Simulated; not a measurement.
# Sc2In2S4O2, r2SCAN: a self-consistent calculation at fixed positions

Program: an electronic-structure code (development build), plane waves with its own PAW datasets. The cell is a known structure type with other elements put in, at an estimated volume. It was generated, and needn't be a real material.

## Input

Lengths are in Å, energies in eV and positions fractional. Keys for the starting density, mixing and convergence are left out.

```yaml
crystal:
  lattice:
    - [3.875809, 0.0, 0.0]
    - [0.0, 3.870662, 0.0]
    - [0.0, 0.0, 12.340451]
  atoms:
    - { symbol: Sc, position: [0.25, 0.25, 0.0985] }
    - { symbol: Sc, position: [0.75, 0.75, 0.9015] }
    - { symbol: In, position: [0.25, 0.25, 0.608] }
    - { symbol: In, position: [0.75, 0.75, 0.392] }
    - { symbol: S, position: [0.25, 0.25, 0.4077] }
    - { symbol: S, position: [0.75, 0.75, 0.5923] }
    - { symbol: S, position: [0.25, 0.25, 0.796] }
    - { symbol: S, position: [0.75, 0.75, 0.204] }
    - { symbol: O, position: [0.75, 0.25, 0.0] }
    - { symbol: O, position: [0.25, 0.75, 0.0] }
kpoints:
  mp_grid: { grid: [5, 5, 2], shift: [0.5, 0.5, 0.0] }
magnetization:
  spin_polarized: false
scf:
  occupations: { method: fermi_dirac }
  lower_state_search: "off"
hamiltonian:
  pseudopotentials: { kind: paw }
  xc: r2scan
basis:
  ecutwfc: 500
```

## Result

- Free energy: -20277.7706 eV per cell, -2027.7771 eV per atom (its zero depends on the PAW datasets)
- Energy extrapolated to zero smearing: -20277.7704 eV per cell
- Valence electrons: 84
- k-points at the start of the run: 18
- Spin: not polarised

Electrons near each atom are the smooth valence density's integral over a sphere (radii in Å: Sc 1.40, In 1.40, S 1.32, O 0.95). The spheres may overlap, only waves up to 11 Å⁻¹ are summed, and the values aren't ionic charges.

| Atom | Electrons |
|---|---|
| Sc 1 | 9.25 |
| Sc 2 | 9.25 |
| In 3 | 11.51 |
| In 4 | 11.51 |
| S 5 | 5.43 |
| S 6 | 5.43 |
| S 7 | 5.37 |
| S 8 | 5.37 |
| O 9 | 5.64 |
| O 10 | 5.64 |

Long-wave Fourier components of the smooth valence density, as its integral over the cell times exp(-iG·r), in electrons:

| h k l | d, Å | Re | Im |
|---|---|---|---|
| 0 0 1 | 12.341 | 3.34 | 0.00 |
| 0 0 2 | 6.170 | 17.7 | 0.00 |
| 0 0 3 | 4.114 | 9.96 | 0.00 |
| 1 0 1 | 3.698 | 5.72 | 0.00 |
| 1 0 -1 | 3.698 | -5.72 | 0.00 |
| 0 1 1 | 3.693 | 5.71 | 0.00 |
| 0 1 -1 | 3.693 | -5.71 | 0.00 |
| 1 0 2 | 3.282 | -19.4 | 0.00 |
| 1 0 -2 | 3.282 | 19.4 | 0.00 |
| 0 1 2 | 3.279 | -19.4 | 0.00 |
| 0 1 -2 | 3.279 | 19.4 | 0.00 |
| 0 0 4 | 3.085 | -15.9 | 0.00 |
| 1 0 3 | 2.821 | -6.53 | 0.00 |
| 1 0 -3 | 2.821 | 6.53 | 0.00 |

This state isn't known to be the ground state.
